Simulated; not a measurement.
# Nd2Cr2Ge6, PBE: a self-consistent calculation at fixed positions

Program: an electronic-structure code (development build), plane waves with its own PAW datasets. The cell is disordered. It was generated, and needn't be a real material.

## Input

Lengths are in Å, energies in eV and positions fractional. Keys for the starting density, mixing and convergence are left out.

```yaml
crystal:
  lattice:
    - [6.133167, 0.550287, -0.310013]
    - [-0.885391, 5.602669, 0.819678]
    - [0.178438, -0.837572, 5.443828]
  atoms:
    - { symbol: Nd, position: [0.056104, 0.392293, 0.0146] }
    - { symbol: Nd, position: [0.793036, 0.875729, 0.100615] }
    - { symbol: Cr, position: [0.450972, 0.618012, 0.796082] }
    - { symbol: Cr, position: [0.982201, 0.640404, 0.541341] }
    - { symbol: Ge, position: [0.669289, 0.346301, 0.565666] }
    - { symbol: Ge, position: [0.596475, 0.332268, 0.133282] }
    - { symbol: Ge, position: [0.231828, 0.920649, 0.325063] }
    - { symbol: Ge, position: [0.935379, 0.071543, 0.566625] }
    - { symbol: Ge, position: [0.369872, 0.017911, 0.939378] }
    - { symbol: Ge, position: [0.29269, 0.249675, 0.594231] }
kpoints:
  mp_grid: { grid: [3, 3, 3], shift: [0.5, 0.0, 0.5] }
magnetization:
  spin_polarized: false
scf:
  occupations: { method: fermi_dirac }
  lower_state_search: "off"
hamiltonian:
  pseudopotentials: { kind: paw }
  xc: pbe
basis:
  ecutwfc: 420
```

## Result

- Free energy: -47180.3575 eV per cell, -4718.0358 eV per atom (its zero depends on the PAW datasets)
- Energy extrapolated to zero smearing: -47179.7860 eV per cell
- Valence electrons: 140
- k-points at the start of the run: 14
- Spin: not polarised

Electrons near each atom are the smooth valence density's integral over a sphere (radii in Å: Nd 1.40, Cr 1.40, Ge 1.40). The spheres may overlap, only waves up to 11 Å⁻¹ are summed, and the values aren't ionic charges.

| Atom | Electrons |
|---|---|
| Nd 1 | 11.67 |
| Nd 2 | 11.69 |
| Cr 3 | 13.31 |
| Cr 4 | 13.32 |
| Ge 5 | 13.34 |
| Ge 6 | 13.16 |
| Ge 7 | 13.22 |
| Ge 8 | 13.31 |
| Ge 9 | 13.31 |
| Ge 10 | 13.44 |

Long-wave Fourier components of the smooth valence density, as its integral over the cell times exp(-iG·r), in electrons:

| h k l | d, Å | Re | Im |
|---|---|---|---|
| 1 0 0 | 6.146 | -1.20 | -6.05 |
| 0 1 0 | 5.715 | 3.47 | -15.4 |
| 0 0 1 | 5.508 | -7.41 | 8.81 |
| 1 -1 0 | 4.349 | 4.11 | -22.9 |
| 1 0 -1 | 4.168 | -25.4 | 5.77 |
| 1 1 0 | 4.039 | 8.90 | -2.17 |
| 1 0 1 | 4.038 | -13.3 | -6.85 |
| 0 1 -1 | 3.995 | -2.34 | 16.9 |
| 0 1 1 | 3.937 | 5.07 | -6.25 |
| 1 -1 -1 | 3.432 | 7.89 | 5.58 |
| 1 -1 1 | 3.394 | -21.2 | 22.0 |
| 1 1 -1 | 3.307 | -17.6 | -2.70 |
| 1 1 1 | 3.209 | -11.0 | -8.23 |
| 2 0 0 | 3.073 | 2.77 | 8.98 |

This state isn't known to be the ground state.
